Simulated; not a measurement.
# NBa2H, Hartree-Fock: a self-consistent calculation at fixed positions

Program: an electronic-structure code (development build), plane waves with its own PAW datasets. The cell is strained, with displaced atoms. It was generated, and needn't be a real material.

## Input

Lengths are in Å, energies in eV and positions fractional. Keys for the starting density, mixing and convergence are left out.

```yaml
crystal:
  lattice:
    - [4.042104, 0.030285, 0.088123]
    - [-1.994824, 3.450835, -0.097501]
    - [0.132034, -2.415347, 6.755871]
  atoms:
    - { symbol: "N", position: [0.50498, 0.035201, 0.52179] }
    - { symbol: Ba, position: [0.268992, 0.436358, 0.711549] }
    - { symbol: Ba, position: [0.68801, 0.46032, 0.248566] }
    - { symbol: H, position: [0.990825, 0.993327, 0.991121] }
kpoints:
  mp_grid: { grid: [3, 3, 2], shift: [0, 0, 0] }
magnetization:
  spin_polarized: false
scf:
  occupations: { method: cold, width: 0.1224 }
hamiltonian:
  pseudopotentials: { kind: paw }
  xc: hf
basis:
  ecutwfc: 420
```

## Result

The hybrid ran on the mesh above. Its free energy and density were then corrected to a 5×6×3 mesh, by adding the change that a PBE run showed between the two meshes.

- Free energy: -12157.8987 eV per cell, -3039.4747 eV per atom (its zero depends on the PAW datasets)
- Valence electrons: 26
- k-points at the start of the run: 10
- Spin: not polarised

Electrons near each atom are the smooth valence density's integral over a sphere (radii in Å: N 1.02, Ba 1.40, H 0.66). The spheres may overlap, only waves up to 11 Å⁻¹ are summed, and the values aren't ionic charges.

| Atom | Electrons |
|---|---|
| N 1 | 4.81 |
| Ba 2 | 7.47 |
| Ba 3 | 7.32 |
| H 4 | 0.65 |

Long-wave Fourier components of the smooth valence density, as its integral over the cell times exp(-iG·r), in electrons:

| h k l | d, Å | Re | Im |
|---|---|---|---|
| 0 0 1 | 6.713 | -5.84 | 0.64 |
| 1 0 0 | 3.475 | -5.34 | -0.15 |
| 0 1 -1 | 3.432 | -2.80 | 0.46 |
| 1 -1 0 | 3.385 | -0.47 | -1.21 |
| 0 0 2 | 3.357 | -3.01 | -2.93 |
| 1 -1 1 | 3.332 | -3.00 | 0.77 |
| 1 0 -1 | 3.295 | -2.63 | 0.33 |
| 0 1 0 | 3.245 | -2.68 | -3.28 |
| 1 0 1 | 2.913 | 10.7 | 1.17 |
| 0 1 -2 | 2.897 | 10.8 | 0.58 |
| 1 -1 -1 | 2.785 | 9.27 | -0.55 |
| 1 -1 2 | 2.700 | -3.04 | 0.27 |
| 1 0 -2 | 2.619 | 0.02 | -0.99 |
| 0 1 1 | 2.587 | -1.38 | 1.42 |

This state isn't known to be the ground state.
